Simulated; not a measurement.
# Pb2Rh3S2, r2SCAN: a self-consistent calculation at fixed positions

Program: an electronic-structure code (development build), plane waves with its own PAW datasets. The cell is a known structure type with other elements put in, then strained and with its atoms displaced. It was generated, and needn't be a real material.

## Input

Lengths are in Å, energies in eV and positions fractional. Keys for the starting density, mixing and convergence are left out.

```yaml
crystal:
  lattice:
    - [2.868288, -1.654136, -4.728126]
    - [-0.010812, 3.28417, -4.726222]
    - [2.861114, 1.637509, 4.729611]
  atoms:
    - { symbol: Pb, position: [0.984959, 0.997808, 0.961442] }
    - { symbol: Pb, position: [0.473255, 0.488077, 0.475771] }
    - { symbol: Rh, position: [0.538827, 0.9415, 0.439577] }
    - { symbol: Rh, position: [0.004024, 0.451319, 0.497332] }
    - { symbol: Rh, position: [0.997002, 0.99425, 0.505695] }
    - { symbol: S, position: [0.281863, 0.248935, 0.827282] }
    - { symbol: S, position: [0.694266, 0.762823, 0.124772] }
kpoints:
  mp_grid: { grid: [4, 4, 4], shift: [0.0, 0.5, 0.5] }
magnetization:
  spin_polarized: false
scf:
  occupations: { method: fermi_dirac }
  lower_state_search: "off"
hamiltonian:
  pseudopotentials: { kind: paw }
  xc: r2scan
basis:
  ecutwfc: 500
```

## Result

- Free energy: -44900.6314 eV per cell, -6414.3759 eV per atom (its zero depends on the PAW datasets)
- Energy extrapolated to zero smearing: -44900.5704 eV per cell
- Valence electrons: 91
- k-points at the start of the run: 32
- Spin: not polarised

Electrons near each atom are the smooth valence density's integral over a sphere (radii in Å: Pb 1.40, Rh 1.40, S 1.32). The spheres may overlap, only waves up to 11 Å⁻¹ are summed, and the values aren't ionic charges.

| Atom | Electrons |
|---|---|
| Pb 1 | 12.05 |
| Pb 2 | 12.02 |
| Rh 3 | 16.72 |
| Rh 4 | 16.41 |
| Rh 5 | 16.66 |
| S 6 | 5.62 |
| S 7 | 5.87 |

Long-wave Fourier components of the smooth valence density, as its integral over the cell times exp(-iG·r), in electrons:

| h k l | d, Å | Re | Im |
|---|---|---|---|
| 1 1 -1 | 4.728 | 9.68 | -3.14 |
| 1 0 0 | 4.687 | 12.1 | 2.35 |
| 0 0 1 | 4.668 | -35.9 | -3.19 |
| 0 1 0 | 4.655 | 13.9 | 0.64 |
| 0 1 -1 | 4.068 | -0.41 | 1.14 |
| 1 1 0 | 4.052 | -0.97 | -1.44 |
| 1 0 -1 | 4.050 | -3.46 | -8.59 |
| 2 1 -1 | 2.886 | 9.44 | 7.68 |
| 1 1 -2 | 2.882 | 8.02 | 1.31 |
| 1 2 -1 | 2.877 | 9.66 | -6.17 |
| 1 0 1 | 2.865 | 5.84 | 6.95 |
| 1 -1 0 | 2.858 | 10.7 | 10.9 |
| 0 1 1 | 2.844 | 9.48 | 0.06 |
| 1 2 -2 | 2.463 | 10.3 | 5.52 |

This state isn't known to be the ground state.
